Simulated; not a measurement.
# FeF5Rb2Na, r2SCAN: a self-consistent calculation at fixed positions

Program: an electronic-structure code (development build), plane waves with its own PAW datasets. The cell is a crystal's, with a point defect. It was generated, and needn't be a real material.

## Input

Lengths are in Å, energies in eV and positions fractional. Keys for the starting density, mixing and convergence are left out.

```yaml
crystal:
  lattice:
    - [-0.013403, 4.164819, 4.304272]
    - [4.240415, -0.007315, 4.298184]
    - [4.165846, 4.084163, 0.067254]
  atoms:
    - { symbol: Fe, position: [0.000896, 0.008956, 0.003138] }
    - { symbol: F, position: [0.765782, 0.245999, 0.217266] }
    - { symbol: F, position: [0.257348, 0.735605, 0.241391] }
    - { symbol: F, position: [0.248489, 0.751013, 0.79013] }
    - { symbol: F, position: [0.782152, 0.214043, 0.758747] }
    - { symbol: F, position: [0.762667, 0.776545, 0.249014] }
    - { symbol: Rb, position: [0.253476, 0.269811, 0.218719] }
    - { symbol: Rb, position: [0.76812, 0.71938, 0.759125] }
    - { symbol: Na, position: [0.492512, 0.474546, 0.514938] }
kpoints:
  mp_grid: { grid: [4, 4, 4], shift: [0.0, 0.0, 0.5] }
magnetization:
  spin_polarized: true
  magnetic_field: 2.5
scf:
  occupations: { method: gaussian, width: 0.0479 }
hamiltonian:
  pseudopotentials: { kind: paw }
  xc: r2scan
basis:
  ecutwfc: 500
```

## Result

- Free energy: -16588.7998 eV per cell, -1843.2000 eV per atom (its zero depends on the PAW datasets)
- Energy extrapolated to zero smearing: -16588.7998 eV per cell
- Valence electrons: 78
- k-points at the start of the run: 32
- Spin: collinear
- Total spin moment of the cell: about 4.0 μB

Electrons near each atom are the smooth valence density's integral over a sphere (radii in Å: Fe 1.40, F 0.96, Rb 1.40, Na 1.40). The spheres may overlap, only waves up to 11 Å⁻¹ are summed, and the values aren't ionic charges. The spin moments are the program's own, from other spheres that don't overlap.

| Atom | Electrons | Spin moment, μB |
|---|---|---|
| Fe 1 | 15.71 | 3.52 |
| F 2 | 6.76 | 0.07 |
| F 3 | 6.74 | 0.05 |
| F 4 | 6.74 | 0.06 |
| F 5 | 6.76 | 0.08 |
| F 6 | 6.75 | 0.04 |
| Rb 7 | 7.48 | -0.01 |
| Rb 8 | 7.47 | -0.01 |
| Na 9 | 8.48 | 0.00 |

Long-wave Fourier components of the smooth valence density, as its integral over the cell times exp(-iG·r), in electrons:

| h k l | d, Å | Re | Im |
|---|---|---|---|
| 1 0 0 | 4.890 | 8.66 | 5.88 |
| 0 1 0 | 4.879 | 6.04 | 4.64 |
| 1 1 1 | 4.867 | 10.5 | 4.28 |
| 0 0 1 | 4.765 | 11.1 | -6.08 |
| 1 1 0 | 4.267 | 27.8 | 2.52 |
| 0 1 1 | 4.209 | 15.3 | -0.58 |
| 1 0 1 | 4.127 | 15.2 | -0.47 |
| 1 2 1 | 3.019 | 20.7 | 5.63 |
| 2 1 1 | 2.993 | 20.6 | 1.33 |
| 1 -1 0 | 2.979 | 9.90 | 3.12 |
| 1 0 -1 | 2.975 | 20.8 | -0.82 |
| 0 1 -1 | 2.941 | 19.9 | 0.42 |
| 1 1 2 | 2.916 | 10.1 | -1.02 |
| 2 2 1 | 2.580 | 3.32 | -8.03 |

This state isn't known to be the ground state.
